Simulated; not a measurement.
# B2La2N2Ni2, PBE: a self-consistent calculation at fixed positions

Program: an electronic-structure code (development build), plane waves with its own PAW datasets. The cell is strained, with displaced atoms. It was generated, and needn't be a real material.

## Input

Lengths are in Å, energies in eV and positions fractional. Keys for the starting density, mixing and convergence are left out.

```yaml
crystal:
  lattice:
    - [3.804789, 0.008098, 0.02145]
    - [0.008098, 3.83951, 0.008803]
    - [0.043935, 0.018032, 7.838263]
  atoms:
    - { symbol: B, position: [0.759799, 0.753317, 0.427624] }
    - { symbol: B, position: [0.26756, 0.311465, 0.573536] }
    - { symbol: La, position: [0.207511, 0.242261, 0.158792] }
    - { symbol: La, position: [0.744827, 0.76672, 0.828628] }
    - { symbol: "N", position: [0.727655, 0.77965, 0.190057] }
    - { symbol: "N", position: [0.254622, 0.269591, 0.792937] }
    - { symbol: Ni, position: [0.728921, 0.213794, 0.508196] }
    - { symbol: Ni, position: [0.226396, 0.749647, 0.521268] }
kpoints:
  mp_grid: { grid: [5, 5, 3], shift: [0.0, 0.5, 0.5] }
magnetization:
  spin_polarized: false
scf:
  occupations: { method: fermi_dirac }
  lower_state_search: "off"
hamiltonian:
  pseudopotentials: { kind: paw }
  xc: pbe
total_charge: -2
basis:
  ecutwfc: 420
```

## Result

- Free energy: -25236.4687 eV per cell, -3154.5586 eV per atom (its zero depends on the PAW datasets)
- Energy extrapolated to zero smearing: -25236.4095 eV per cell
- Valence electrons: 76
- k-points at the start of the run: 38
- Spin: not polarised

Electrons near each atom are the smooth valence density's integral over a sphere (radii in Å: B 1.15, La 1.40, N 1.02, Ni 1.38). The spheres may overlap, only waves up to 11 Å⁻¹ are summed, and the values aren't ionic charges.

| Atom | Electrons |
|---|---|
| B 1 | 3.13 |
| B 2 | 3.57 |
| La 3 | 8.41 |
| La 4 | 8.48 |
| N 5 | 4.75 |
| N 6 | 4.80 |
| Ni 7 | 18.53 |
| Ni 8 | 18.62 |

Long-wave Fourier components of the smooth valence density, as its integral over the cell times exp(-iG·r), in electrons:

| h k l | d, Å | Re | Im |
|---|---|---|---|
| 0 0 1 | 7.838 | -26.6 | 3.74 |
| 0 0 2 | 3.919 | 20.0 | -6.72 |
| 0 1 0 | 3.840 | 3.84 | 0.49 |
| 1 0 0 | 3.805 | 0.78 | 0.21 |
| 0 1 1 | 3.454 | -3.50 | -1.34 |
| 0 1 -1 | 3.442 | -0.90 | 0.63 |
| 1 0 1 | 3.438 | 1.60 | -0.81 |
| 1 0 -1 | 3.408 | -1.12 | 0.78 |
| 0 1 2 | 2.749 | 0.52 | -0.42 |
| 1 0 2 | 2.745 | -5.68 | -0.49 |
| 0 1 -2 | 2.736 | 3.92 | 0.35 |
| 1 0 -2 | 2.715 | 5.93 | 1.14 |
| 1 1 0 | 2.708 | 10.1 | 7.12 |
| 1 -1 0 | 2.697 | -10.9 | 2.10 |

This state isn't known to be the ground state.
